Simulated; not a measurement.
# NOCH4, PBE: a self-consistent calculation at fixed positions

Program: an electronic-structure code (development build), plane waves with its own PAW datasets. The system is an isolated atom, molecule or cluster in a periodic box.

## Input

Lengths are in Å, energies in eV and positions fractional. Keys for the starting density, mixing and convergence are left out.

```yaml
crystal:
  lattice:
    - [10.183458, 0.0, 0.0]
    - [0.0, 11.467364, 0.0]
    - [0.0, 0.0, 10.536167]
  atoms:
    - { symbol: "N", position: [0.535818203, 0.562792093, 0.540493565] }
    - { symbol: O, position: [0.582031854, 0.509422826, 0.43448583] }
    - { symbol: C, position: [0.482519077, 0.427224805, 0.397661212], spin: 1.0 }
    - { symbol: H, position: [0.603433776, 0.631258693, 0.552473223] }
    - { symbol: H, position: [0.561780851, 0.505561211, 0.616257117] }
    - { symbol: H, position: [0.396566224, 0.4797901, 0.383742883] }
    - { symbol: H, position: [0.458901147, 0.368741307, 0.474796899] }
kpoints:
  mp_grid: { grid: [1, 1, 1], shift: [0.0, 0.0, 0.0] }
magnetization:
  spin_polarized: true
scf:
  occupations: { method: gaussian, width: 0.0479 }
hamiltonian:
  pseudopotentials: { kind: paw }
  xc: pbe
basis:
  ecutwfc: 420
```

## Result

- Free energy: -1261.4734 eV per cell, -180.2105 eV per atom (its zero depends on the PAW datasets)
- Energy extrapolated to zero smearing: -1261.4734 eV per cell
- Valence electrons: 19
- k-points at the start of the run: 1
- Spin: collinear
- Total spin moment of the cell: about 1.0 μB

Electrons near each atom are the smooth valence density's integral over a sphere (radii in Å: N 1.02, O 0.95, C 1.06, H 0.66). The spheres may overlap, only waves up to 11 Å⁻¹ are summed, and the values aren't ionic charges. The spin moments are the program's own, from other spheres that don't overlap.

| Atom | Electrons | Spin moment, μB |
|---|---|---|
| N 1 | 5.53 | 0.02 |
| O 2 | 6.00 | 0.00 |
| C 3 | 4.34 | 0.18 |
| H 4 | 0.91 | 0.01 |
| H 5 | 0.90 | 0.00 |
| H 6 | 0.90 | 0.00 |
| H 7 | 0.89 | 0.01 |

Long-wave Fourier components of the smooth valence density, as its integral over the cell times exp(-iG·r), in electrons:

| h k l | d, Å | Re | Im |
|---|---|---|---|
| 0 1 0 | 11.467 | -17.0 | 0.45 |
| 0 0 1 | 10.536 | -16.4 | -3.38 |
| 1 0 0 | 10.184 | -16.9 | 3.60 |
| 0 1 1 | 7.758 | 12.9 | 2.46 |
| 0 1 -1 | 7.758 | 16.4 | -3.85 |
| 1 1 0 | 7.614 | 13.8 | -3.72 |
| 1 -1 0 | 7.614 | 16.4 | -3.10 |
| 1 0 1 | 7.322 | 14.5 | -0.43 |
| 1 0 -1 | 7.322 | 14.6 | -6.25 |
| 1 1 1 | 6.171 | -10.3 | 1.06 |
| 1 1 -1 | 6.171 | -13.4 | 6.35 |
| 1 -1 1 | 6.171 | -15.8 | -0.12 |
| 1 -1 -1 | 6.171 | -12.5 | 5.35 |
| 0 2 0 | 5.734 | 12.3 | -1.03 |

This state isn't known to be the ground state.
